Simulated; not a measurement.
# Pt4Pr4Ge4, LDA: a self-consistent calculation at fixed positions

Program: an electronic-structure code (development build), plane waves with its own PAW datasets. The cell is a known structure type with other elements put in, at an estimated volume. It was generated, and needn't be a real material.

## Input

Lengths are in Å, energies in eV and positions fractional. Keys for the starting density, mixing and convergence are left out.

```yaml
crystal:
  lattice:
    - [7.259666, 0.0, 0.0]
    - [0.0, 4.334363, 0.0]
    - [0.0, 0.0, 8.357322]
  atoms:
    - { symbol: Pt, position: [0.14473, 0.25, 0.06331] }
    - { symbol: Pt, position: [0.35527, 0.75, 0.56331] }
    - { symbol: Pt, position: [0.64473, 0.25, 0.43669] }
    - { symbol: Pt, position: [0.85527, 0.75, 0.93669] }
    - { symbol: Pr, position: [0.02709, 0.25, 0.68275] }
    - { symbol: Pr, position: [0.47291, 0.75, 0.18275] }
    - { symbol: Pr, position: [0.52709, 0.25, 0.81725] }
    - { symbol: Pr, position: [0.97291, 0.75, 0.31725] }
    - { symbol: Ge, position: [0.25502, 0.25, 0.3786] }
    - { symbol: Ge, position: [0.24498, 0.75, 0.8786] }
    - { symbol: Ge, position: [0.75502, 0.25, 0.1214] }
    - { symbol: Ge, position: [0.74498, 0.75, 0.6214] }
kpoints:
  mp_grid: { grid: [3, 4, 2], shift: [0.5, 0.0, 0.0] }
magnetization:
  spin_polarized: false
scf:
  occupations: { method: gaussian, width: 0.0497 }
  lower_state_search: "off"
hamiltonian:
  pseudopotentials: { kind: paw }
  xc: lda
basis:
  ecutwfc: 420
```

## Result

- Free energy: -92858.4587 eV per cell, -7738.2049 eV per atom (its zero depends on the PAW datasets)
- Energy extrapolated to zero smearing: -92858.3960 eV per cell
- Valence electrons: 180
- k-points at the start of the run: 12
- Spin: not polarised

Electrons near each atom are the smooth valence density's integral over a sphere (radii in Å: Pt 1.40, Pr 1.40, Ge 1.40). The spheres may overlap, only waves up to 11 Å⁻¹ are summed, and the values aren't ionic charges.

| Atom | Electrons |
|---|---|
| Pt 1 | 16.80 |
| Pt 2 | 16.80 |
| Pt 3 | 16.80 |
| Pt 4 | 16.80 |
| Pr 5 | 10.41 |
| Pr 6 | 10.41 |
| Pr 7 | 10.41 |
| Pr 8 | 10.41 |
| Ge 9 | 13.01 |
| Ge 10 | 13.01 |
| Ge 11 | 13.01 |
| Ge 12 | 13.01 |

Long-wave Fourier components of the smooth valence density, as the integral over the cell of the density times exp(-iG·r), in electrons:

| h k l | d, Å | Re | Im |
|---|---|---|---|
| 1 0 1 | 5.481 | 20.1 | 0.00 |
| 1 0 -1 | 5.481 | 20.1 | 0.00 |
| 0 0 2 | 4.179 | 19.1 | 0.00 |
| 0 1 1 | 3.848 | -23.4 | 0.00 |
| 0 1 -1 | 3.848 | 23.4 | 0.00 |
| 2 0 0 | 3.630 | -28.4 | 0.00 |
| 1 0 2 | 3.622 | 10.6 | 0.00 |
| 1 0 -2 | 3.622 | -10.6 | 0.00 |
| 1 1 1 | 3.400 | -3.46 | 0.00 |
| 1 1 -1 | 3.400 | -3.46 | 0.00 |
| 1 -1 1 | 3.400 | 3.46 | 0.00 |
| 1 -1 -1 | 3.400 | 3.46 | 0.00 |
| 2 0 1 | 3.329 | -8.30 | 0.00 |
| 2 0 -1 | 3.329 | 8.30 | 0.00 |

This state isn't known to be the ground state. Spin polarisation was switched off, and a magnetic state may lie much lower.
